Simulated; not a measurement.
# BeCs4As2, PBE: a self-consistent calculation at fixed positions

Program: an electronic-structure code (development build), plane waves with its own PAW datasets. The cell is a known structure type with other elements put in, then strained and with its atoms displaced. It was generated, and needn't be a real material.

## Input

Lengths are in Å, energies in eV and positions fractional. Keys for the starting density, mixing and convergence are left out.

```yaml
crystal:
  lattice:
    - [2.996407, 5.19646, 0.061805]
    - [-3.040523, 5.22193, 0.079195]
    - [-0.011621, -3.349552, 9.105156]
  atoms:
    - { symbol: Be, position: [0.999661, 0.000269, 0.996281] }
    - { symbol: Cs, position: [0.380778, 0.369853, 0.129248] }
    - { symbol: Cs, position: [0.621129, 0.622056, 0.868382] }
    - { symbol: As, position: [0.078965, 0.084336, 0.239784] }
    - { symbol: As, position: [0.912794, 0.928257, 0.760571] }
    - { symbol: Cs, position: [0.208176, 0.210421, 0.625499] }
    - { symbol: Cs, position: [0.792211, 0.786015, 0.368055] }
kpoints:
  mp_grid: { grid: [4, 4, 2], shift: [0.5, 0.5, 0.5] }
magnetization:
  spin_polarized: false
scf:
  occupations: { method: fermi_dirac }
  lower_state_search: "off"
hamiltonian:
  pseudopotentials: { kind: paw }
  xc: pbe
basis:
  ecutwfc: 420
```

## Result

- Free energy: -32490.6296 eV per cell, -4641.5185 eV per atom (its zero depends on the PAW datasets)
- Energy extrapolated to zero smearing: -32490.6293 eV per cell
- Valence electrons: 68
- k-points at the start of the run: 16
- Spin: not polarised

Electrons near each atom are the smooth valence density's integral over a sphere (radii in Å: Be 1.31, Cs 1.40, As 1.40). The spheres may overlap, only waves up to 11 Å⁻¹ are summed, and the values aren't ionic charges.

| Atom | Electrons |
|---|---|
| Be 1 | 1.78 |
| Cs 2 | 6.70 |
| Cs 3 | 6.70 |
| As 4 | 14.02 |
| As 5 | 14.05 |
| Cs 6 | 6.70 |
| Cs 7 | 6.70 |

Long-wave Fourier components of the smooth valence density, as its integral over the cell times exp(-iG·r), in electrons:

| h k l | d, Å | Re | Im |
|---|---|---|---|
| 0 0 1 | 9.149 | 3.59 | -0.11 |
| 0 1 0 | 5.166 | 19.1 | -1.10 |
| 1 0 0 | 5.121 | 18.7 | 0.64 |
| 1 1 -1 | 5.091 | 19.1 | -0.45 |
| 1 1 0 | 4.913 | 5.22 | -0.28 |
| 0 1 -1 | 4.867 | 5.48 | -0.46 |
| 1 0 -1 | 4.852 | 5.62 | 0.57 |
| 0 0 2 | 4.575 | -25.4 | 0.09 |
| 0 1 1 | 4.203 | -13.7 | 0.28 |
| 1 0 1 | 4.164 | -14.5 | -0.15 |
| 1 1 -2 | 4.096 | -13.7 | -0.12 |
| 1 1 1 | 3.830 | -2.99 | 0.73 |
| 1 0 -2 | 3.761 | -2.90 | -1.02 |
| 0 1 -2 | 3.757 | -3.05 | 0.47 |

This state isn't known to be the ground state.
